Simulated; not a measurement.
# CsS, a composed functional: a self-consistent calculation at fixed positions

Program: an electronic-structure code (development build), plane waves with its own PAW datasets. The cell is a known structure type with other elements put in, then strained and with its atoms displaced. It was generated, and needn't be a real material.

## Input

Lengths are in Å, energies in eV and positions fractional. Keys for the starting density, mixing and convergence are left out.

```yaml
crystal:
  lattice:
    - [4.527868, 0.172479, 0.098087]
    - [1.759642, 4.192267, 0.031284]
    - [1.728962, 1.135514, 4.207192]
  atoms:
    - { symbol: Cs, position: [0.998234, 0.031425, 0.982438] }
    - { symbol: S, position: [0.533494, 0.480591, 0.481016] }
kpoints:
  mp_grid: { grid: [3, 3, 3], shift: [0, 0, 0] }
magnetization:
  spin_polarized: false
scf:
  occupations: { method: fermi_dirac }
hamiltonian:
  pseudopotentials: { kind: paw }
  xc:
    exchange: pbe
    correlation: pbe
    exx: { coeff: 0.145, omega: 0.268 }
basis:
  ecutwfc: 420
```

## Result

The hybrid ran on the mesh above. Its free energy and density were then corrected to a 5×5×4 mesh, by adding the change that a PBE run showed between the two meshes.

- Free energy: -6576.3626 eV per cell, -3288.1813 eV per atom (its zero depends on the PAW datasets)
- Valence electrons: 15
- k-points at the start of the run: 14
- Spin: not polarised

Electrons near each atom are the smooth valence density's integral over a sphere (radii in Å: Cs 1.40, S 1.32). The spheres may overlap, only waves up to 11 Å⁻¹ are summed, and the values aren't ionic charges.

| Atom | Electrons |
|---|---|
| Cs 1 | 6.70 |
| S 2 | 5.06 |

Long-wave Fourier components of the smooth valence density, as its integral over the cell times exp(-iG·r), in electrons:

| h k l | d, Å | Re | Im |
|---|---|---|---|
| 0 0 1 | 4.170 | 0.87 | 0.06 |
| 0 1 0 | 3.996 | 0.75 | -1.38 |
| 1 0 0 | 3.938 | 0.87 | 0.84 |
| 1 1 1 | 3.548 | 0.64 | -0.41 |
| 1 1 0 | 3.406 | 6.87 | -0.98 |
| 1 0 1 | 3.386 | 6.87 | 0.15 |
| 0 1 1 | 3.322 | 6.65 | 0.45 |
| 0 1 -1 | 2.585 | 3.78 | -0.61 |
| 1 0 -1 | 2.526 | 3.57 | -0.77 |
| 1 -1 0 | 2.440 | 3.18 | -0.19 |
| 1 1 2 | 2.308 | 2.72 | 0.25 |
| 1 2 1 | 2.253 | 2.43 | -0.13 |
| 2 1 1 | 2.252 | 2.44 | -0.30 |
| 1 1 -1 | 2.193 | 0.02 | -0.11 |

This state isn't known to be the ground state.
